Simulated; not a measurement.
# Se2Cu3Cl2O6, PBE: a self-consistent calculation at fixed positions

Program: an electronic-structure code (development build), plane waves with its own PAW datasets. The cell is strained, with displaced atoms. It was generated, and needn't be a real material.

## Input

Lengths are in Å, energies in eV and positions fractional. Keys for the starting density, mixing and convergence are left out.

```yaml
crystal:
  lattice:
    - [4.383505, 3.133105, -0.044607]
    - [4.512592, -3.31861, 0.024143]
    - [2.627974, 0.024211, -7.357801]
  atoms:
    - { symbol: Se, position: [0.837555, 0.874137, 0.731235] }
    - { symbol: Se, position: [0.156455, 0.156617, 0.253549] }
    - { symbol: Cu, position: [0.002428, 0.025068, 0.987783] }
    - { symbol: Cu, position: [0.449157, 0.431831, 0.802479] }
    - { symbol: Cu, position: [0.573468, 0.586, 0.210912] }
    - { symbol: Cl, position: [0.300793, 0.281553, 0.619091] }
    - { symbol: Cl, position: [0.719839, 0.708952, 0.337683] }
    - { symbol: O, position: [0.72542, 0.120685, 0.849189] }
    - { symbol: O, position: [0.894319, 0.273561, 0.141822] }
    - { symbol: O, position: [0.251535, 0.895959, 0.156196] }
    - { symbol: O, position: [0.080763, 0.73671, 0.860697] }
    - { symbol: O, position: [0.352895, 0.350488, 0.124297] }
    - { symbol: O, position: [0.66561, 0.657281, 0.851304] }
kpoints:
  mp_grid: { grid: [4, 4, 3], shift: [0.0, 0.0, 0.5] }
magnetization:
  spin_polarized: false
scf:
  occupations: { method: fermi_dirac }
  lower_state_search: "off"
hamiltonian:
  pseudopotentials: { kind: paw }
  xc: pbe
basis:
  ecutwfc: 420
```

## Result

- Free energy: -36368.3904 eV per cell, -2797.5685 eV per atom (its zero depends on the PAW datasets)
- Energy extrapolated to zero smearing: -36368.2973 eV per cell
- Valence electrons: 139
- k-points at the start of the run: 26
- Spin: not polarised

Electrons near each atom are the smooth valence density's integral over a sphere (radii in Å: Se 1.40, Cu 1.40, Cl 1.28, O 0.95). The spheres may overlap, only waves up to 11 Å⁻¹ are summed, and the values aren't ionic charges.

| Atom | Electrons |
|---|---|
| Se 1 | 16.65 |
| Se 2 | 16.74 |
| Cu 3 | 18.90 |
| Cu 4 | 18.48 |
| Cu 5 | 19.11 |
| Cl 6 | 6.19 |
| Cl 7 | 6.73 |
| O 8 | 5.77 |
| O 9 | 5.74 |
| O 10 | 5.76 |
| O 11 | 5.69 |
| O 12 | 5.70 |
| O 13 | 5.73 |

Long-wave Fourier components of the smooth valence density, as its integral over the cell times exp(-iG·r), in electrons:

| h k l | d, Å | Re | Im |
|---|---|---|---|
| 0 0 1 | 7.351 | 39.4 | 0.18 |
| 0 1 0 | 5.223 | 1.87 | -2.96 |
| 1 0 0 | 4.997 | -0.61 | 3.39 |
| 0 1 1 | 4.711 | 1.84 | -0.24 |
| 1 0 1 | 4.631 | -2.82 | -0.18 |
| 1 1 1 | 4.318 | -25.8 | 2.22 |
| 1 1 0 | 4.182 | 26.8 | -3.85 |
| 0 1 -1 | 3.914 | 13.6 | -5.66 |
| 1 0 -1 | 3.766 | 21.2 | 0.06 |
| 0 0 2 | 3.675 | -42.4 | 1.80 |
| 1 1 2 | 3.388 | -6.96 | 7.75 |
| 1 0 2 | 3.329 | 16.0 | -5.84 |
| 0 1 2 | 3.325 | 13.7 | -7.18 |
| 1 -1 0 | 3.223 | 70.7 | 1.68 |

This state isn't known to be the ground state.
